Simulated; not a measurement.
# Zr4O12Ba4, PBE +U: a self-consistent calculation at fixed positions

Program: an electronic-structure code (development build), plane waves with its own PAW datasets. The cell is a crystal's, with a point defect. It was generated, and needn't be a real material.

## Input

Lengths are in Å, energies in eV and positions fractional. Keys for the starting density, mixing and convergence are left out.

```yaml
crystal:
  lattice:
    - [4.16141563, 4.16141563, 0.0]
    - [-4.16141563, 4.16141563, 0.0]
    - [0.0, 0.0, 8.32283125]
  atoms:
    - { symbol: Zr, position: [0.0, 0.0, 0.0] }
    - { symbol: Zr, position: [0.0, 0.0, 0.5] }
    - { symbol: Zr, position: [0.5, 0.5, 0.015667642] }
    - { symbol: Zr, position: [0.5, 0.5, 0.484332358] }
    - { symbol: O, position: [0.25, 0.75, 0.0] }
    - { symbol: O, position: [0.25, 0.75, 0.5] }
    - { symbol: O, position: [0.75, 0.25, 0.0] }
    - { symbol: O, position: [0.75, 0.25, 0.5] }
    - { symbol: O, position: [0.25, 0.25, 0.0] }
    - { symbol: O, position: [0.25, 0.25, 0.5] }
    - { symbol: O, position: [0.75, 0.75, 0.0] }
    - { symbol: O, position: [0.75, 0.75, 0.5] }
    - { symbol: O, position: [0.0, 0.0, 0.25] }
    - { symbol: O, position: [0.0, 0.0, 0.75] }
    - { symbol: O, position: [0.5, 0.5, 0.25] }
    - { symbol: O, position: [0.5, 0.5, 0.75], spin: 1.0 }
    - { symbol: Ba, position: [0.5, 0.0, 0.25] }
    - { symbol: Ba, position: [0.5, 0.0, 0.75] }
    - { symbol: Ba, position: [0.0, 0.5, 0.25] }
    - { symbol: Ba, position: [0.0, 0.5, 0.75] }
kpoints:
  mp_grid: { grid: [3, 3, 2], shift: [0.5, 0.5, 0.5] }
magnetization:
  spin_polarized: true
scf:
  occupations: { method: fermi_dirac, width: 0.0223 }
hamiltonian:
  pseudopotentials: { kind: paw }
  xc: pbe
  hubbard:
    projectors: all-electron-ortho-atomic
    sites: [{ species: O, l: p, u_eff: 8.8 }]
basis:
  ecutwfc: 420
total_charge: 1
```

## Result

- Free energy: -47351.9489 eV per cell, -2367.5974 eV per atom (its zero depends on the PAW datasets)
- Energy extrapolated to zero smearing: -47351.9489 eV per cell
- Valence electrons: 159
- k-points at the start of the run: 9 (the crystal's symmetry wasn't imposed)
- Spin: collinear
- Total spin moment of the cell: about 1.0 μB

Electrons near each atom are the smooth valence density's integral over a sphere (radii in Å: Zr 1.40, O 0.95, Ba 1.40). The spheres may overlap, only waves up to 11 Å⁻¹ are summed, and the values aren't ionic charges. The spin moments are the program's own, from other spheres that don't overlap.

| Atom | Electrons | Spin moment, μB |
|---|---|---|
| Zr 1 | 10.27 | 0.00 |
| Zr 2 | 10.27 | 0.00 |
| Zr 3 | 10.36 | 0.00 |
| Zr 4 | 10.36 | 0.00 |
| O 5 | 5.85 | 0.00 |
| O 6 | 5.85 | 0.00 |
| O 7 | 5.85 | 0.00 |
| O 8 | 5.85 | 0.00 |
| O 9 | 5.85 | 0.01 |
| O 10 | 5.85 | 0.01 |
| O 11 | 5.85 | 0.01 |
| O 12 | 5.85 | 0.01 |
| O 13 | 5.85 | 0.00 |
| O 14 | 5.85 | 0.00 |
| O 15 | 5.95 | 0.00 |
| O 16 | 5.55 | 0.83 |
| Ba 17 | 7.35 | 0.00 |
| Ba 18 | 7.34 | 0.01 |
| Ba 19 | 7.35 | 0.00 |
| Ba 20 | 7.34 | 0.01 |

Long-wave Fourier components of the smooth valence density, as its integral over the cell times exp(-iG·r), in electrons:

| h k l | d, Å | Re | Im |
|---|---|---|---|
| 0 0 1 | 8.323 | 0.00 | -2.22 |
| 0 1 0 | 5.885 | 0.34 | 0.00 |
| 1 0 0 | 5.885 | 0.34 | 0.00 |
| 0 1 1 | 4.805 | 0.00 | 1.90 |
| 0 1 -1 | 4.805 | 0.00 | -1.90 |
| 1 0 1 | 4.805 | 0.00 | 1.90 |
| 1 0 -1 | 4.805 | 0.00 | -1.90 |
| 1 1 0 | 4.161 | 30.4 | 0.00 |
| 1 -1 0 | 4.161 | 30.2 | 0.00 |
| 0 0 2 | 4.161 | 30.8 | 0.00 |
| 1 1 1 | 3.722 | 0.00 | -1.55 |
| 1 1 -1 | 3.722 | 0.00 | 1.55 |
| 1 -1 1 | 3.722 | 0.00 | -1.69 |
| 1 -1 -1 | 3.722 | 0.00 | 1.69 |

This state isn't known to be the ground state.
